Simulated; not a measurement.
# ZrF6K2, PBE: a self-consistent calculation at fixed positions

Program: an electronic-structure code (development build), plane waves with its own PAW datasets. The cell is a known structure type with other elements put in, then strained and with its atoms displaced. It was generated, and needn't be a real material.

## Input

Lengths are in Å, energies in eV and positions fractional. Keys for the starting density, mixing and convergence are left out.

```yaml
crystal:
  lattice:
    - [3.241652, 5.385112, 0.128079]
    - [-3.110185, 5.309209, 0.181517]
    - [-0.041766, 0.139706, 4.823071]
  atoms:
    - { symbol: Zr, position: [0.004876, 0.991141, 0.004401] }
    - { symbol: F, position: [0.159272, 0.695191, 0.190347] }
    - { symbol: F, position: [0.139221, 0.192492, 0.190302] }
    - { symbol: F, position: [0.670336, 0.157391, 0.196698] }
    - { symbol: F, position: [0.829723, 0.320931, 0.783785] }
    - { symbol: F, position: [0.322278, 0.839404, 0.812064] }
    - { symbol: F, position: [0.849736, 0.843678, 0.788394] }
    - { symbol: K, position: [0.332817, 0.332293, 0.688055] }
    - { symbol: K, position: [0.66979, 0.648656, 0.325587] }
kpoints:
  mp_grid: { grid: [3, 4, 4], shift: [0.0, 0.5, 0.5] }
magnetization:
  spin_polarized: false
scf:
  occupations: { method: fermi_dirac, width: 0.1071 }
  lower_state_search: "off"
hamiltonian:
  pseudopotentials: { kind: paw }
  xc: pbe
basis:
  ecutwfc: 420
```

## Result

- Free energy: -12122.5279 eV per cell, -1346.9475 eV per atom (its zero depends on the PAW datasets)
- Energy extrapolated to zero smearing: -12122.5279 eV per cell
- Valence electrons: 72
- k-points at the start of the run: 24
- Spin: not polarised

Electrons near each atom are the smooth valence density's integral over a sphere (radii in Å: Zr 1.40, F 0.96, K 1.40). The spheres may overlap, only waves up to 11 Å⁻¹ are summed, and the values aren't ionic charges.

| Atom | Electrons |
|---|---|
| Zr 1 | 10.94 |
| F 2 | 6.82 |
| F 3 | 6.71 |
| F 4 | 6.72 |
| F 5 | 6.73 |
| F 6 | 6.74 |
| F 7 | 6.74 |
| K 8 | 7.78 |
| K 9 | 7.78 |

Long-wave Fourier components of the smooth valence density, as its integral over the cell times exp(-iG·r), in electrons:

| h k l | d, Å | Re | Im |
|---|---|---|---|
| 1 0 0 | 5.519 | 10.8 | 0.24 |
| 0 1 0 | 5.399 | 9.29 | -0.45 |
| 1 1 0 | 5.339 | 11.2 | 0.35 |
| 0 0 1 | 4.816 | 15.1 | 0.50 |
| 1 1 1 | 3.684 | 11.2 | 0.91 |
| 0 1 1 | 3.677 | 12.2 | 1.16 |
| 1 0 1 | 3.655 | 11.9 | -2.64 |
| 1 0 -1 | 3.603 | 11.1 | -1.81 |
| 0 1 -1 | 3.517 | 12.2 | -0.14 |
| 1 1 -1 | 3.477 | 12.1 | 0.33 |
| 1 -1 0 | 3.175 | 5.18 | -0.71 |
| 2 1 0 | 3.139 | 5.52 | 0.49 |
| 1 2 0 | 3.072 | 5.52 | 5.00 |
| 2 0 0 | 2.759 | -13.3 | -1.06 |

This state isn't known to be the ground state.
